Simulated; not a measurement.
# MnPdSb, PBEsol: a self-consistent calculation at fixed positions

Program: an electronic-structure code (development build), plane waves with its own PAW datasets. The cell is a known structure type with other elements put in, at an estimated volume. It was generated, and needn't be a real material.

## Input

Lengths are in Å, energies in eV and positions fractional. Keys for the starting density, mixing and convergence are left out.

```yaml
crystal:
  lattice:
    - [0.0, 3.103755, 3.103755]
    - [3.103755, 0.0, 3.103755]
    - [3.103755, 3.103755, 0.0]
  atoms:
    - { symbol: Mn, position: [0.5, 0.5, 0.5] }
    - { symbol: Pd, position: [0.25, 0.25, 0.25] }
    - { symbol: Sb, position: [0.0, 0.0, 0.0] }
kpoints:
  mp_grid: { grid: [5, 5, 5], shift: [0.0, 0.0, 0.0] }
magnetization:
  spin_polarized: false
scf:
  occupations: { method: fermi_dirac }
  lower_state_search: "off"
hamiltonian:
  pseudopotentials: { kind: paw }
  xc: pbesol
basis:
  ecutwfc: 420
```

## Result

- Free energy: -17182.0461 eV per cell, -5727.3487 eV per atom (its zero depends on the PAW datasets)
- Energy extrapolated to zero smearing: -17181.8924 eV per cell
- Valence electrons: 48
- k-points at the start of the run: 10
- Spin: not polarised

Electrons near each atom are the smooth valence density's integral over a sphere (radii in Å: Mn 1.40, Pd 1.40, Sb 1.40). The spheres may overlap, only waves up to 11 Å⁻¹ are summed, and the values aren't ionic charges.

| Atom | Electrons |
|---|---|
| Mn 1 | 14.18 |
| Pd 2 | 17.47 |
| Sb 3 | 13.14 |

Long-wave Fourier components of the smooth valence density, as its integral over the cell times exp(-iG·r), in electrons:

| h k l | d, Å | Re | Im |
|---|---|---|---|
| 0 0 1 | 3.584 | -1.34 | -13.1 |
| 0 1 0 | 3.584 | -1.34 | -13.1 |
| 1 0 0 | 3.584 | -1.34 | -13.1 |
| 1 1 1 | 3.584 | -1.34 | 13.1 |
| 0 1 1 | 3.104 | 7.72 | 0.00 |
| 1 0 1 | 3.104 | 7.72 | 0.00 |
| 1 1 0 | 3.104 | 7.72 | 0.00 |
| 0 1 -1 | 2.195 | 23.1 | 0.00 |
| 1 0 -1 | 2.195 | 23.1 | 0.00 |
| 1 1 2 | 2.195 | 23.1 | 0.00 |
| 1 2 1 | 2.195 | 23.1 | 0.00 |
| 1 -1 0 | 2.195 | 23.1 | 0.00 |
| 2 1 1 | 2.195 | 23.1 | 0.00 |
| 0 1 2 | 1.872 | -1.64 | 6.54 |

This state isn't known to be the ground state.
